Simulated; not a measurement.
# K2O2Pb, PBE: a self-consistent calculation at fixed positions

Program: an electronic-structure code (development build), plane waves with its own PAW datasets. The cell is a known structure type with other elements put in, at an estimated volume. It was generated, and needn't be a real material.

## Input

Lengths are in Å, energies in eV and positions fractional. Keys for the starting density, mixing and convergence are left out.

```yaml
crystal:
  lattice:
    - [0.0, 3.864202, 0.0]
    - [3.864202, 0.0, 0.0]
    - [1.932101, 1.932101, -7.525025]
  atoms:
    - { symbol: K, position: [0.325, 0.325, 0.35] }
    - { symbol: K, position: [0.675, 0.675, 0.65] }
    - { symbol: O, position: [0.147, 0.147, 0.706] }
    - { symbol: O, position: [0.853, 0.853, 0.294] }
    - { symbol: Pb, position: [0.0, 0.0, 0.0] }
kpoints:
  mp_grid: { grid: [5, 5, 3], shift: [0.5, 0.5, 0.5] }
magnetization:
  spin_polarized: false
scf:
  occupations: { method: cold, width: 0.1671 }
  lower_state_search: "off"
hamiltonian:
  pseudopotentials: { kind: paw }
  xc: pbe
basis:
  ecutwfc: 420
```

## Result

- Free energy: -16116.4641 eV per cell, -3223.2928 eV per atom (its zero depends on the PAW datasets)
- Energy extrapolated to zero smearing: -16116.4684 eV per cell
- Valence electrons: 44
- k-points at the start of the run: 24
- Spin: not polarised

Electrons near each atom are the smooth valence density's integral over a sphere (radii in Å: K 1.40, O 0.95, Pb 1.40). The spheres may overlap, only waves up to 11 Å⁻¹ are summed, and the values aren't ionic charges.

| Atom | Electrons |
|---|---|
| K 1 | 7.89 |
| K 2 | 7.89 |
| O 3 | 5.52 |
| O 4 | 5.52 |
| Pb 5 | 11.95 |

Long-wave Fourier components of the smooth valence density, as its integral over the cell times exp(-iG·r), in electrons:

| h k l | d, Å | Re | Im |
|---|---|---|---|
| 0 0 1 | 7.525 | -0.27 | 0.00 |
| 0 0 2 | 3.763 | -3.61 | 0.00 |
| 0 1 0 | 3.743 | 9.77 | 0.00 |
| 0 1 1 | 3.743 | 9.77 | 0.00 |
| 1 0 0 | 3.743 | 9.77 | 0.00 |
| 1 0 1 | 3.743 | 9.77 | 0.00 |
| 0 1 2 | 3.061 | 9.22 | 0.00 |
| 0 1 -1 | 3.061 | 9.22 | 0.00 |
| 1 0 2 | 3.061 | 9.22 | 0.00 |
| 1 0 -1 | 3.061 | 9.22 | 0.00 |
| 1 1 1 | 2.732 | 24.4 | 0.00 |
| 1 -1 0 | 2.732 | 24.4 | 0.00 |
| 1 1 0 | 2.568 | -1.01 | 0.00 |
| 1 1 2 | 2.568 | -1.01 | 0.00 |

This state isn't known to be the ground state.
